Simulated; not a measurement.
# Zn4Tm2, a composed functional: a self-consistent calculation at fixed positions

Program: an electronic-structure code (development build), plane waves with its own PAW datasets. The cell is a slab in vacuum. It was generated, and needn't be a real material.

## Input

Lengths are in Å, energies in eV and positions fractional. Keys for the starting density, mixing and convergence are left out.

```yaml
crystal:
  lattice:
    - [5.635293, 0.0, 0.0]
    - [1.724056, -4.123636, 0.0]
    - [0.0, 0.0, 20.74756239]
  atoms:
    - { symbol: Zn, position: [0.782971, 0.861928, 0.55295936] }
    - { symbol: Zn, position: [0.286941, 0.121743, 0.40968668] }
    - { symbol: Zn, position: [0.102439, 0.702535, 0.45022566] }
    - { symbol: Zn, position: [0.605403, 0.454549, 0.59031332] }
    - { symbol: Tm, position: [0.653015, 0.418581, 0.45436137] }
    - { symbol: Tm, position: [0.218214, 0.145782, 0.54490401] }
kpoints:
  mp_grid: { grid: [4, 5, 1], shift: [0.5, 0.5, 0.0] }
magnetization:
  spin_polarized: false
scf:
  occupations: { method: fermi_dirac }
  lower_state_search: "off"
hamiltonian:
  pseudopotentials: { kind: paw }
  xc: { exchange: { pbe: 0.44, b88: 0.56 }, correlation: lyp }
efield:
  axis: 3
  dipole_correction: true
basis:
  ecutwfc: 420
```

## Result

- Free energy: -39137.7520 eV per cell, -6522.9587 eV per atom (its zero depends on the PAW datasets)
- Energy extrapolated to zero smearing: -39137.3761 eV per cell
- Valence electrons: 94
- k-points at the start of the run: 10
- Spin: not polarised

Electrons near each atom are the smooth valence density's integral over a sphere (radii in Å: Zn 1.40, Tm 1.40). The spheres may overlap, only waves up to 11 Å⁻¹ are summed, and the values aren't ionic charges.

| Atom | Electrons |
|---|---|
| Zn 1 | 11.33 |
| Zn 2 | 11.20 |
| Zn 3 | 11.34 |
| Zn 4 | 11.22 |
| Tm 5 | 20.91 |
| Tm 6 | 20.91 |

Long-wave Fourier components of the smooth valence density, as its integral over the cell times exp(-iG·r), in electrons:

| h k l | d, Å | Re | Im |
|---|---|---|---|
| 0 0 1 | 20.748 | -86.3 | 0.13 |
| 0 0 2 | 10.374 | 65.4 | -0.20 |
| 0 0 3 | 6.916 | -37.4 | 0.18 |
| 1 0 0 | 5.199 | -7.54 | -2.96 |
| 0 0 4 | 5.187 | 9.11 | -0.08 |
| 1 0 1 | 5.043 | 1.70 | 1.74 |
| 1 0 -1 | 5.043 | 10.4 | 3.27 |
| 1 0 2 | 4.648 | 3.84 | -0.63 |
| 1 0 -2 | 4.648 | -8.13 | -2.04 |
| 1 0 3 | 4.156 | -6.02 | 0.55 |
| 1 0 -3 | 4.156 | 0.88 | -0.67 |
| 0 0 5 | 4.149 | 13.9 | -0.11 |
| 0 1 0 | 4.124 | -3.66 | -16.1 |
| 1 1 0 | 4.089 | 2.63 | -13.6 |

This state isn't known to be the ground state.
